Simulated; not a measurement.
# I2C6N2H4, r2SCAN: a self-consistent calculation at fixed positions

Program: an electronic-structure code (development build), plane waves with its own PAW datasets. The cell is a slab in vacuum. It was generated, and needn't be a real material.

## Input

Lengths are in Å, energies in eV and positions fractional. Keys for the starting density, mixing and convergence are left out.

```yaml
crystal:
  lattice:
    - [4.264996, 0.0, 0.0]
    - [1.100903, 14.314335, 0.0]
    - [0.0, 0.0, 19.81125736]
  atoms:
    - { symbol: I, position: [0.27186, 0.578631, 0.51881926] }
    - { symbol: I, position: [0.287016, 0.903921, 0.48152217] }
    - { symbol: C, position: [0.451341, 0.518028, 0.43335733] }
    - { symbol: C, position: [0.111572, 0.963211, 0.56728544] }
    - { symbol: "N", position: [0.440062, 0.191074, 0.44880469] }
    - { symbol: "N", position: [0.114058, 0.290425, 0.55137505] }
    - { symbol: C, position: [0.461609, 0.163342, 0.51190574] }
    - { symbol: C, position: [0.084733, 0.315886, 0.48648866] }
    - { symbol: H, position: [0.61374, 0.102756, 0.52534392] }
    - { symbol: H, position: [0.939222, 0.378897, 0.47238966] }
    - { symbol: C, position: [0.3029, 0.214549, 0.56302855] }
    - { symbol: C, position: [0.249655, 0.265859, 0.43540594] }
    - { symbol: H, position: [0.781727, 0.710212, 0.42904899] }
    - { symbol: H, position: [0.773161, 0.7709, 0.57095101] }
kpoints:
  mp_grid: { grid: [4, 2, 1], shift: [0.0, 0.0, 0.0] }
magnetization:
  spin_polarized: false
scf:
  occupations: { method: fermi_dirac }
  lower_state_search: "off"
hamiltonian:
  pseudopotentials: { kind: paw }
  xc: r2scan
efield:
  axis: 3
  dipole_correction: true
  amplitude: 0.103
basis:
  ecutwfc: 500
```

## Result

- Free energy: -17375.9831 eV per cell, -1241.1416 eV per atom (its zero depends on the PAW datasets)
- Energy extrapolated to zero smearing: -17375.8612 eV per cell
- Valence electrons: 72
- k-points at the start of the run: 6
- Spin: not polarised

Electrons near each atom are the smooth valence density's integral over a sphere (radii in Å: I 1.40, C 1.06, N 1.02, H 0.66). The spheres may overlap, only waves up to 11 Å⁻¹ are summed, and the values aren't ionic charges.

| Atom | Electrons |
|---|---|
| I 1 | 15.06 |
| I 2 | 15.08 |
| C 3 | 3.18 |
| C 4 | 3.19 |
| N 5 | 5.48 |
| N 6 | 5.42 |
| C 7 | 4.87 |
| C 8 | 4.78 |
| H 9 | 0.89 |
| H 10 | 0.87 |
| C 11 | 4.49 |
| C 12 | 4.50 |
| H 13 | 0.46 |
| H 14 | 0.46 |

Long-wave Fourier components of the smooth valence density, as its integral over the cell times exp(-iG·r), in electrons:

| h k l | d, Å | Re | Im |
|---|---|---|---|
| 0 0 1 | 19.811 | -68.6 | -0.07 |
| 0 1 0 | 14.314 | 0.39 | -4.68 |
| 0 1 1 | 11.603 | -0.47 | 4.12 |
| 0 1 -1 | 11.603 | -0.23 | 3.75 |
| 0 0 2 | 9.906 | 59.3 | 0.11 |
| 0 1 2 | 8.146 | 0.41 | -1.66 |
| 0 1 -2 | 8.146 | 0.06 | -2.12 |
| 0 2 0 | 7.157 | 0.40 | -0.14 |
| 0 2 1 | 6.731 | 0.84 | 0.36 |
| 0 2 -1 | 6.731 | -2.49 | -0.18 |
| 0 0 3 | 6.604 | -46.3 | -0.11 |
| 0 1 3 | 5.996 | -0.21 | -2.54 |
| 0 1 -3 | 5.996 | 0.06 | 0.59 |
| 0 2 2 | 5.801 | -1.43 | -0.48 |

This state isn't known to be the ground state.
